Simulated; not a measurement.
# Pt2In4As4, PBE: a self-consistent calculation at fixed positions

Program: an electronic-structure code (development build), plane waves with its own PAW datasets. The cell is a known structure type with other elements put in, then strained and with its atoms displaced. It was generated, and needn't be a real material.

## Input

Lengths are in Å, energies in eV and positions fractional. Keys for the starting density, mixing and convergence are left out.

```yaml
crystal:
  lattice:
    - [3.976763, 0.054983, -0.052884]
    - [-1.940765, 3.388996, 0.012352]
    - [-0.22489, -0.069187, 16.661834]
  atoms:
    - { symbol: Pt, position: [0.007111, 0.992656, 0.492257] }
    - { symbol: Pt, position: [0.012464, 0.984139, 0.003143] }
    - { symbol: In, position: [0.64009, 0.299633, 0.330896] }
    - { symbol: In, position: [0.348449, 0.703315, 0.848253] }
    - { symbol: In, position: [0.666788, 0.243601, 0.169858] }
    - { symbol: In, position: [0.331096, 0.672212, 0.662333] }
    - { symbol: As, position: [0.314232, 0.633536, 0.382806] }
    - { symbol: As, position: [0.720465, 0.433237, 0.881762] }
    - { symbol: As, position: [0.322244, 0.713294, 0.107789] }
    - { symbol: As, position: [0.66215, 0.316374, 0.593981] }
kpoints:
  mp_grid: { grid: [5, 5, 1], shift: [0.5, 0.0, 0.0] }
magnetization:
  spin_polarized: false
scf:
  occupations: { method: gaussian, width: 0.0896 }
  lower_state_search: "off"
hamiltonian:
  pseudopotentials: { kind: paw }
  xc: pbe
basis:
  ecutwfc: 420
```

## Result

- Free energy: -66855.2470 eV per cell, -6685.5247 eV per atom (its zero depends on the PAW datasets)
- Energy extrapolated to zero smearing: -66855.2360 eV per cell
- Valence electrons: 148
- k-points at the start of the run: 13
- Spin: not polarised

Electrons near each atom are the smooth valence density's integral over a sphere (radii in Å: Pt 1.40, In 1.40, As 1.40). The spheres may overlap, only waves up to 11 Å⁻¹ are summed, and the values aren't ionic charges.

| Atom | Electrons |
|---|---|
| Pt 1 | 16.69 |
| Pt 2 | 16.73 |
| In 3 | 11.81 |
| In 4 | 11.93 |
| In 5 | 11.90 |
| In 6 | 11.59 |
| As 7 | 14.31 |
| As 8 | 14.52 |
| As 9 | 14.46 |
| As 10 | 14.15 |

Long-wave Fourier components of the smooth valence density, as its integral over the cell times exp(-iG·r), in electrons:

| h k l | d, Å | Re | Im |
|---|---|---|---|
| 0 0 1 | 16.657 | -0.16 | -3.22 |
| 0 0 2 | 8.329 | 22.5 | 2.90 |
| 0 0 3 | 5.552 | -2.85 | 2.80 |
| 0 0 4 | 4.164 | -37.0 | -5.71 |
| 1 0 0 | 3.477 | -11.2 | -1.75 |
| 1 0 -1 | 3.423 | 4.15 | -1.54 |
| 0 1 0 | 3.415 | -8.62 | 5.20 |
| 1 -1 0 | 3.395 | -19.3 | -3.42 |
| 1 0 1 | 3.385 | 0.95 | 1.23 |
| 0 1 -1 | 3.351 | 8.04 | 15.3 |
| 0 1 1 | 3.341 | -4.45 | 1.62 |
| 1 -1 -1 | 3.339 | -4.11 | -6.47 |
| 0 0 5 | 3.331 | -1.87 | -2.13 |
| 1 -1 1 | 3.314 | 0.20 | 3.03 |

This state isn't known to be the ground state.
